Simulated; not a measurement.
# Cl10K2, a composed functional: a self-consistent calculation at fixed positions

Program: an electronic-structure code (development build), plane waves with its own PAW datasets. The cell is a known structure type with other elements put in, then strained and with its atoms displaced. It was generated, and needn't be a real material.

## Input

Lengths are in Å, energies in eV and positions fractional. Keys for the starting density, mixing and convergence are left out.

```yaml
crystal:
  lattice:
    - [7.793895, 0.053435, 0.005019]
    - [-3.850672, 6.482667, -0.072084]
    - [-3.876954, 2.069956, 6.963723]
  atoms:
    - { symbol: Cl, position: [0.013765, 0.501024, 0.513507] }
    - { symbol: Cl, position: [0.49956, 0.005375, 0.503282] }
    - { symbol: Cl, position: [0.011015, 0.993662, 0.507523] }
    - { symbol: Cl, position: [0.731066, 0.279168, 0.690952] }
    - { symbol: Cl, position: [0.725475, 0.760778, 0.687902] }
    - { symbol: Cl, position: [0.238703, 0.276191, 0.69158] }
    - { symbol: Cl, position: [0.269616, 0.720484, 0.322971] }
    - { symbol: Cl, position: [0.780144, 0.728759, 0.322882] }
    - { symbol: Cl, position: [0.275331, 0.240696, 0.30204] }
    - { symbol: K, position: [0.703385, 0.302352, 0.105527] }
    - { symbol: K, position: [0.294599, 0.693281, 0.905255] }
    - { symbol: Cl, position: [0.506936, 0.499764, 0.495281] }
kpoints:
  mp_grid: { grid: [3, 3, 3], shift: [0.5, 0.0, 0.0] }
magnetization:
  spin_polarized: false
scf:
  occupations: { method: fermi_dirac }
  lower_state_search: "off"
hamiltonian:
  pseudopotentials: { kind: paw }
  xc: { exchange: { b88: 0.42, rpw86: 0.58 }, correlation: pbesol }
basis:
  ecutwfc: 420
```

## Result

- Free energy: -14035.5978 eV per cell, -1169.6332 eV per atom (its zero depends on the PAW datasets)
- Energy extrapolated to zero smearing: -14035.3234 eV per cell
- Valence electrons: 88
- k-points at the start of the run: 14
- Spin: not polarised

Electrons near each atom are the smooth valence density's integral over a sphere (radii in Å: Cl 1.28, K 1.40). The spheres may overlap, only waves up to 11 Å⁻¹ are summed, and the values aren't ionic charges.

| Atom | Electrons |
|---|---|
| Cl 1 | 6.07 |
| Cl 2 | 6.05 |
| Cl 3 | 6.05 |
| Cl 4 | 6.09 |
| Cl 5 | 6.09 |
| Cl 6 | 6.08 |
| Cl 7 | 6.09 |
| Cl 8 | 6.09 |
| Cl 9 | 6.09 |
| K 10 | 7.76 |
| K 11 | 7.77 |
| Cl 12 | 6.04 |

Long-wave Fourier components of the smooth valence density, as its integral over the cell times exp(-iG·r), in electrons:

| h k l | d, Å | Re | Im |
|---|---|---|---|
| 0 0 1 | 6.988 | -26.4 | 0.67 |
| 1 0 0 | 6.388 | -5.88 | -0.83 |
| 1 -1 -1 | 6.313 | -6.35 | 1.12 |
| 0 1 0 | 6.253 | -8.07 | 0.02 |
| 1 0 -1 | 5.687 | -0.12 | -0.38 |
| 1 -1 0 | 5.644 | -0.29 | -0.96 |
| 0 1 1 | 5.477 | -0.66 | -1.20 |
| 0 1 -1 | 4.125 | -3.89 | -0.88 |
| 1 0 1 | 4.115 | -4.30 | 0.37 |
| 1 -1 -2 | 4.091 | -4.59 | -0.28 |
| 2 -1 -1 | 3.897 | 2.99 | -0.29 |
| 1 1 0 | 3.813 | 2.96 | 1.23 |
| 1 -2 -1 | 3.768 | 2.99 | 0.65 |
| 1 0 -2 | 3.574 | -15.7 | -0.11 |

This state isn't known to be the ground state.
